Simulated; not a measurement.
# Na4Mg2Pb2, r2SCAN: a self-consistent calculation at fixed positions

Program: an electronic-structure code (development build), plane waves with its own PAW datasets. The cell is a known structure type with other elements put in, at an estimated volume, with no exact symmetry. It was generated, and needn't be a real material.

## Input

Lengths are in Å, energies in eV and positions fractional. Keys for the starting density, mixing and convergence are left out.

```yaml
crystal:
  lattice:
    - [5.19677436, -0.05087075, -0.11543728]
    - [-2.64244227, 4.53960461, -0.0085508]
    - [-0.22976782, -0.15230914, 10.05930628]
  atoms:
    - { symbol: Na, position: [0.315549, 0.680633, 0.586843] }
    - { symbol: Na, position: [0.69004, 0.335045, 0.051935] }
    - { symbol: Na, position: [0.327242, 0.650331, 0.912779] }
    - { symbol: Na, position: [0.597174, 0.286587, 0.389322] }
    - { symbol: Mg, position: [0.045437, 0.035621, 0.226463] }
    - { symbol: Mg, position: [0.043923, 0.966277, 0.757754] }
    - { symbol: Pb, position: [0.308291, 0.660774, 0.212256] }
    - { symbol: Pb, position: [0.668536, 0.332579, 0.744341] }
kpoints:
  mp_grid: { grid: [4, 4, 2], shift: [0.5, 0.5, 0.5] }
magnetization:
  spin_polarized: false
scf:
  occupations: { method: cold, width: 0.0145 }
  lower_state_search: "off"
hamiltonian:
  pseudopotentials: { kind: paw }
  xc: r2scan
basis:
  ecutwfc: 500
```

## Result

- Free energy: -33650.3181 eV per cell, -4206.2898 eV per atom (its zero depends on the PAW datasets)
- Energy extrapolated to zero smearing: -33650.3181 eV per cell
- Valence electrons: 84
- k-points at the start of the run: 16
- Spin: not polarised

Electrons near each atom are the smooth valence density's integral over a sphere (radii in Å: Na 1.40, Mg 1.40, Pb 1.40). The spheres may overlap, only waves up to 11 Å⁻¹ are summed, and the values aren't ionic charges.

| Atom | Electrons |
|---|---|
| Na 1 | 8.22 |
| Na 2 | 8.28 |
| Na 3 | 8.29 |
| Na 4 | 8.23 |
| Mg 5 | 8.80 |
| Mg 6 | 8.81 |
| Pb 7 | 12.16 |
| Pb 8 | 12.17 |

Long-wave Fourier components of the smooth valence density, as the integral over the cell of the density times exp(-iG·r), in electrons:

| h k l | d, Å | Re | Im |
|---|---|---|---|
| 0 0 1 | 10.048 | 6.06 | 1.13 |
| 0 0 2 | 5.024 | -22.8 | -4.55 |
| 1 -1 0 | 4.541 | -12.2 | -5.51 |
| 0 1 0 | 4.512 | -8.05 | -1.22 |
| 1 0 0 | 4.461 | -8.69 | -7.40 |
| 1 -1 -1 | 4.176 | -7.49 | 3.75 |
| 0 1 -1 | 4.164 | -3.08 | 2.29 |
| 1 0 -1 | 4.162 | 8.44 | 0.45 |
| 1 -1 1 | 4.101 | 6.28 | 1.38 |
| 0 1 1 | 4.070 | -2.80 | -0.31 |
| 1 0 1 | 3.998 | -3.08 | 0.70 |
| 1 0 -2 | 3.429 | -9.22 | 7.99 |
| 1 -1 -2 | 3.410 | -17.0 | 2.36 |
| 0 1 -2 | 3.409 | -18.0 | -0.02 |

This state isn't known to be the ground state.
